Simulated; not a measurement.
# Tl2K2O2, a composed functional: a self-consistent calculation at fixed positions

Program: an electronic-structure code (development build), plane waves with its own PAW datasets. The cell matches entry 1528008 of the Crystallography Open Database, at 1.046 times its volume per atom.

## Input

Lengths are in Å, energies in eV and positions fractional. Keys for the starting density, mixing and convergence are left out.

```yaml
crystal:
  lattice:
    - [0.0, 3.67595, 0.0]
    - [6.532653, -1.837975, 0.0]
    - [1.812413, 0.0, -6.118604]
  atoms:
    - { symbol: Tl, position: [0.362, 0.724, 0.851] }
    - { symbol: Tl, position: [0.638, 0.276, 0.149] }
    - { symbol: K, position: [0.128, 0.256, 0.654] }
    - { symbol: K, position: [0.872, 0.744, 0.346] }
    - { symbol: O, position: [0.748, 0.496, 0.76] }
    - { symbol: O, position: [0.252, 0.504, 0.24] }
kpoints:
  mp_grid: { grid: [4, 2, 2], shift: [0, 0, 0] }
magnetization:
  spin_polarized: false
scf:
  occupations: { method: methfessel_paxton, width: 0.0458 }
hamiltonian:
  pseudopotentials: { kind: paw }
  xc:
    exchange: hjs_pbesol
    correlation: pbesol
    exx: { coeff: 0.3, omega: 0.171 }
basis:
  ecutwfc: 420
```

## Result

The hybrid ran on the mesh above. Its free energy and density were then corrected to a 5×3×3 mesh, by adding the change that a PBEsol run showed between the two meshes.

- Free energy: -26866.9470 eV per cell, -4477.8245 eV per atom (its zero depends on the PAW datasets)
- Valence electrons: 56
- k-points at the start of the run: 12
- Spin: not polarised

Electrons near each atom are the smooth valence density's integral over a sphere (radii in Å: Tl 1.40, K 1.40, O 0.95). The spheres may overlap, only waves up to 11 Å⁻¹ are summed, and the values aren't ionic charges.

| Atom | Electrons |
|---|---|
| Tl 1 | 11.20 |
| Tl 2 | 11.20 |
| K 3 | 7.88 |
| K 4 | 7.88 |
| O 5 | 5.54 |
| O 6 | 5.54 |

Long-wave Fourier components of the smooth valence density, as its integral over the cell times exp(-iG·r), in electrons:

| h k l | d, Å | Re | Im |
|---|---|---|---|
| 0 1 0 | 6.264 | -15.8 | 0.00 |
| 0 0 1 | 6.119 | 5.08 | 0.00 |
| 0 1 1 | 5.172 | -6.60 | 0.00 |
| 0 1 -1 | 3.863 | 1.61 | 0.00 |
| 1 0 0 | 3.527 | -2.73 | 0.00 |
| 1 -1 0 | 3.527 | -2.73 | 0.00 |
| 0 2 1 | 3.178 | 0.66 | 0.00 |
| 1 0 1 | 3.167 | -4.07 | 0.00 |
| 1 -1 -1 | 3.167 | -4.07 | 0.00 |
| 0 2 0 | 3.132 | -14.8 | 0.00 |
| 0 1 2 | 3.121 | -13.3 | 0.00 |
| 0 0 2 | 3.059 | -17.4 | 0.00 |
| 1 0 -1 | 2.955 | -14.5 | 0.00 |
| 1 -1 1 | 2.955 | -14.5 | 0.00 |

This state isn't known to be the ground state.
